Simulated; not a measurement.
# Rb4O4H4F4, a composed functional: a self-consistent calculation at fixed positions

Program: an electronic-structure code (development build), plane waves with its own PAW datasets. The cell is a known structure type with other elements put in, at an estimated volume, with no exact symmetry. It was generated, and needn't be a real material.

## Input

Lengths are in Å, energies in eV and positions fractional. Keys for the starting density, mixing and convergence are left out.

```yaml
crystal:
  lattice:
    - [12.07605612, -0.07172278, 0.62253445]
    - [-0.02182618, 3.88991197, 0.11902121]
    - [0.28707296, 0.18035836, 5.94014029]
  atoms:
    - { symbol: Rb, position: [0.139572, 0.742348, 0.530744] }
    - { symbol: Rb, position: [0.359023, 0.247351, 0.028284] }
    - { symbol: Rb, position: [0.63697, 0.742344, 0.977729] }
    - { symbol: Rb, position: [0.859558, 0.249647, 0.469877] }
    - { symbol: O, position: [0.446616, 0.756513, 0.782492] }
    - { symbol: O, position: [0.050886, 0.252674, 0.290434] }
    - { symbol: O, position: [0.951061, 0.745857, 0.711462] }
    - { symbol: O, position: [0.552403, 0.250738, 0.20479] }
    - { symbol: H, position: [0.940821, 0.749959, 0.895914] }
    - { symbol: H, position: [0.562815, 0.249358, 0.409239] }
    - { symbol: H, position: [0.442088, 0.740949, 0.592705] }
    - { symbol: H, position: [0.061745, 0.25034, 0.100503] }
    - { symbol: F, position: [0.204298, 0.25286, 0.774341] }
    - { symbol: F, position: [0.295381, 0.751302, 0.283144] }
    - { symbol: F, position: [0.701978, 0.242941, 0.733643] }
    - { symbol: F, position: [0.797851, 0.744431, 0.221134] }
kpoints:
  mp_grid: { grid: [2, 5, 3], shift: [0.0, 0.5, 0.5] }
magnetization:
  spin_polarized: false
scf:
  occupations: { method: fermi_dirac }
  lower_state_search: "off"
hamiltonian:
  pseudopotentials: { kind: paw }
  xc: { exchange: b88, correlation: pbe }
basis:
  ecutwfc: 420
```

## Result

- Free energy: -18691.2118 eV per cell, -1168.2007 eV per atom (its zero depends on the PAW datasets)
- Energy extrapolated to zero smearing: -18690.8283 eV per cell
- Valence electrons: 92
- k-points at the start of the run: 16
- Spin: not polarised

Electrons near each atom are the smooth valence density's integral over a sphere (radii in Å: Rb 1.40, O 0.95, H 0.66, F 0.96). The spheres may overlap, only waves up to 11 Å⁻¹ are summed, and the values aren't ionic charges.

| Atom | Electrons |
|---|---|
| Rb 1 | 7.58 |
| Rb 2 | 7.56 |
| Rb 3 | 7.57 |
| Rb 4 | 7.57 |
| O 5 | 5.51 |
| O 6 | 5.52 |
| O 7 | 5.54 |
| O 8 | 5.46 |
| H 9 | 0.78 |
| H 10 | 0.59 |
| H 11 | 0.71 |
| H 12 | 0.73 |
| F 13 | 6.61 |
| F 14 | 6.63 |
| F 15 | 6.62 |
| F 16 | 6.60 |

Long-wave Fourier components of the smooth valence density, as its integral over the cell times exp(-iG·r), in electrons:

| h k l | d, Å | Re | Im |
|---|---|---|---|
| 1 0 0 | 12.031 | 0.00 | -0.26 |
| 2 0 0 | 6.015 | -7.34 | -0.20 |
| 0 0 1 | 5.909 | 0.14 | 0.07 |
| 1 0 1 | 5.527 | -18.6 | 0.77 |
| 1 0 -1 | 5.105 | -19.0 | 0.99 |
| 2 0 1 | 4.444 | 4.55 | -0.29 |
| 2 0 -1 | 4.019 | -4.64 | -0.64 |
| 3 0 0 | 4.010 | 0.37 | 0.56 |
| 0 1 0 | 3.884 | -0.49 | -0.03 |
| 1 -1 0 | 3.714 | -0.75 | -0.13 |
| 1 1 0 | 3.679 | -0.38 | 0.10 |
| 3 0 1 | 3.484 | 12.5 | 0.59 |
| 0 1 1 | 3.342 | 0.08 | -0.35 |
| 2 -1 0 | 3.287 | 7.03 | 0.09 |

This state isn't known to be the ground state.
